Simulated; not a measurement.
# Si4Ag2Pd3, PBE: a self-consistent calculation at fixed positions

Program: an electronic-structure code (development build), plane waves with its own PAW datasets. The cell is a crystal's, with a point defect. It was generated, and needn't be a real material.

## Input

Lengths are in Å, energies in eV and positions fractional. Keys for the starting density, mixing and convergence are left out.

```yaml
crystal:
  lattice:
    - [-1.949472, 1.944638, 4.706112]
    - [3.906381, 0.013171, -0.002369]
    - [1.975815, 5.850962, -4.702272]
  atoms:
    - { symbol: Si, position: [0.074748, 0.383918, 0.3083] }
    - { symbol: Si, position: [0.577322, 0.377297, 0.811478] }
    - { symbol: Si, position: [0.414474, 0.607691, 0.192024] }
    - { symbol: Si, position: [0.920237, 0.618827, 0.690206] }
    - { symbol: Ag, position: [0.001056, 0.995838, 0.99987] }
    - { symbol: Ag, position: [0.499882, 0.011064, 0.498331] }
    - { symbol: Pd, position: [0.11987, 0.256087, 0.619917] }
    - { symbol: Pd, position: [0.631199, 0.260534, 0.127757] }
    - { symbol: Pd, position: [0.881803, 0.752927, 0.377762] }
kpoints:
  mp_grid: { grid: [4, 5, 3], shift: [0.0, 0.0, 0.0] }
magnetization:
  spin_polarized: false
scf:
  occupations: { method: fermi_dirac }
  lower_state_search: "off"
hamiltonian:
  pseudopotentials: { kind: paw }
  xc: pbe
basis:
  ecutwfc: 420
```

## Result

- Free energy: -38643.1282 eV per cell, -4293.6809 eV per atom (its zero depends on the PAW datasets)
- Energy extrapolated to zero smearing: -38643.0808 eV per cell
- Valence electrons: 108
- k-points at the start of the run: 31
- Spin: not polarised

Electrons near each atom are the smooth valence density's integral over a sphere (radii in Å: Si 1.40, Ag 1.40, Pd 1.40). The spheres may overlap, only waves up to 11 Å⁻¹ are summed, and the values aren't ionic charges.

| Atom | Electrons |
|---|---|
| Si 1 | 4.29 |
| Si 2 | 3.59 |
| Si 3 | 3.82 |
| Si 4 | 3.89 |
| Ag 5 | 17.98 |
| Ag 6 | 18.01 |
| Pd 7 | 17.76 |
| Pd 8 | 17.75 |
| Pd 9 | 17.85 |

Long-wave Fourier components of the smooth valence density, as its integral over the cell times exp(-iG·r), in electrons:

| h k l | d, Å | Re | Im |
|---|---|---|---|
| 0 0 1 | 7.199 | -12.4 | -12.3 |
| 1 0 0 | 4.889 | 11.9 | 10.8 |
| 1 0 -1 | 4.704 | -11.7 | 0.46 |
| 1 -1 -1 | 3.609 | 24.5 | -12.8 |
| 0 1 0 | 3.606 | 22.2 | -13.9 |
| 1 0 1 | 3.602 | 22.3 | 13.1 |
| 0 0 2 | 3.600 | 24.3 | -12.8 |
| 0 1 1 | 3.442 | 8.04 | -7.40 |
| 1 -1 0 | 3.426 | 8.41 | -10.3 |
| 1 0 -2 | 3.388 | 9.08 | -8.99 |
| 1 -1 -2 | 3.058 | -7.76 | -9.02 |
| 0 1 -1 | 3.043 | -8.04 | -6.96 |
| 0 1 2 | 2.768 | -5.46 | 1.20 |
| 1 -1 1 | 2.750 | -5.50 | -0.19 |

This state isn't known to be the ground state.
